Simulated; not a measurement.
# P6Sr2, PBE: a self-consistent calculation at fixed positions

Program: an electronic-structure code (development build), plane waves with its own PAW datasets. The cell is strained, with displaced atoms. It was generated, and needn't be a real material.

## Input

Lengths are in Å, energies in eV and positions fractional. Keys for the starting density, mixing and convergence are left out.

```yaml
crystal:
  lattice:
    - [4.807528, 3.575929, 0.002765]
    - [4.755361, -3.510084, 0.08028]
    - [2.306777, 0.071728, -5.410804]
  atoms:
    - { symbol: P, position: [0.009362, 0.012377, 0.687926] }
    - { symbol: P, position: [0.983024, 0.994583, 0.322728] }
    - { symbol: Sr, position: [0.334691, 0.338307, 0.856888] }
    - { symbol: Sr, position: [0.664279, 0.670418, 0.138266] }
    - { symbol: P, position: [0.397928, 0.887434, 0.677298] }
    - { symbol: P, position: [0.118438, 0.601141, 0.312613] }
    - { symbol: P, position: [0.604582, 0.116311, 0.32209] }
    - { symbol: P, position: [0.881482, 0.408702, 0.683104] }
kpoints:
  mp_grid: { grid: [3, 3, 4], shift: [0.5, 0.5, 0.5] }
magnetization:
  spin_polarized: false
scf:
  occupations: { method: fermi_dirac, width: 0.0309 }
  lower_state_search: "off"
hamiltonian:
  pseudopotentials: { kind: paw }
  xc: pbe
basis:
  ecutwfc: 420
```

## Result

- Free energy: -11627.5829 eV per cell, -1453.4479 eV per atom (its zero depends on the PAW datasets)
- Energy extrapolated to zero smearing: -11627.5822 eV per cell
- Valence electrons: 50
- k-points at the start of the run: 18
- Spin: not polarised

Electrons near each atom are the smooth valence density's integral over a sphere (radii in Å: P 1.39, Sr 1.40). The spheres may overlap, only waves up to 11 Å⁻¹ are summed, and the values aren't ionic charges.

| Atom | Electrons |
|---|---|
| P 1 | 4.75 |
| P 2 | 4.78 |
| Sr 3 | 8.03 |
| Sr 4 | 8.03 |
| P 5 | 4.60 |
| P 6 | 4.55 |
| P 7 | 4.64 |
| P 8 | 4.56 |

Long-wave Fourier components of the smooth valence density, as the integral over the cell of the density times exp(-iG·r), in electrons:

| h k l | d, Å | Re | Im |
|---|---|---|---|
| 1 0 0 | 5.539 | -0.83 | 0.20 |
| 0 1 0 | 5.513 | -0.82 | 0.18 |
| 0 0 1 | 5.430 | 0.36 | 0.20 |
| 1 0 1 | 4.500 | 2.48 | -0.01 |
| 1 1 0 | 4.415 | -2.86 | 0.23 |
| 0 1 1 | 4.389 | 2.03 | 0.03 |
| 1 1 1 | 4.336 | -2.43 | -0.05 |
| 1 -1 0 | 3.542 | 6.13 | 0.40 |
| 0 1 -1 | 3.498 | -12.4 | 0.47 |
| 1 0 -1 | 3.458 | -12.0 | 0.00 |
| 1 -1 1 | 2.996 | 7.78 | 0.34 |
| 1 -1 -1 | 2.938 | 6.80 | 0.00 |
| 1 1 -1 | 2.920 | -4.19 | 0.00 |
| 2 1 1 | 2.891 | 4.75 | 0.00 |

This state isn't known to be the ground state.
